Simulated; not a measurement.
# CoV, PBE: a self-consistent calculation at fixed positions

Program: an electronic-structure code (development build), plane waves with its own PAW datasets. The cell is a known structure type with other elements put in, then strained and with its atoms displaced. It was generated, and needn't be a real material.

## Input

Lengths are in Å, energies in eV and positions fractional. Keys for the starting density, mixing and convergence are left out.

```yaml
crystal:
  lattice:
    - [3.048422, -0.024337, 0.007238]
    - [-0.024337, 2.819603, 0.018723]
    - [0.007238, 0.018723, 2.849634]
  atoms:
    - { symbol: Co, position: [0.999303, 0.99584, 0.963783] }
    - { symbol: V, position: [0.469479, 0.520896, 0.526998] }
kpoints:
  mp_grid: { grid: [6, 6, 6], shift: [0.5, 0.5, 0.5] }
magnetization:
  spin_polarized: false
scf:
  occupations: { method: fermi_dirac }
  lower_state_search: "off"
hamiltonian:
  pseudopotentials: { kind: paw }
  xc: pbe
basis:
  ecutwfc: 420
```

## Result

- Free energy: -8038.6120 eV per cell, -4019.3060 eV per atom (its zero depends on the PAW datasets)
- Energy extrapolated to zero smearing: -8038.5444 eV per cell
- Valence electrons: 30
- k-points at the start of the run: 108
- Spin: not polarised

Electrons near each atom are the smooth valence density's integral over a sphere (radii in Å: Co 1.39, V 1.40). The spheres may overlap, only waves up to 11 Å⁻¹ are summed, and the values aren't ionic charges.

| Atom | Electrons |
|---|---|
| Co 1 | 17.04 |
| V 2 | 12.51 |

Long-wave Fourier components of the smooth valence density, as its integral over the cell times exp(-iG·r), in electrons:

| h k l | d, Å | Re | Im |
|---|---|---|---|
| 1 0 0 | 3.048 | 4.44 | -1.57 |
| 0 0 1 | 2.849 | 4.07 | 4.17 |
| 0 1 0 | 2.819 | 4.34 | 1.37 |
| 1 -1 0 | 2.087 | 15.5 | 1.67 |
| 1 0 1 | 2.087 | 15.5 | 2.40 |
| 1 0 -1 | 2.076 | 15.1 | -0.10 |
| 1 1 0 | 2.053 | 15.5 | 0.65 |
| 0 1 1 | 2.018 | 14.7 | 0.73 |
| 0 1 -1 | 1.991 | 14.9 | -1.69 |
| 1 -1 -1 | 1.689 | 3.81 | -4.13 |
| 1 -1 1 | 1.679 | 3.41 | 0.95 |
| 1 1 1 | 1.676 | 3.28 | 2.52 |
| 1 1 -1 | 1.655 | 3.45 | -2.54 |
| 2 0 0 | 1.524 | 10.7 | 1.49 |

This state isn't known to be the ground state.
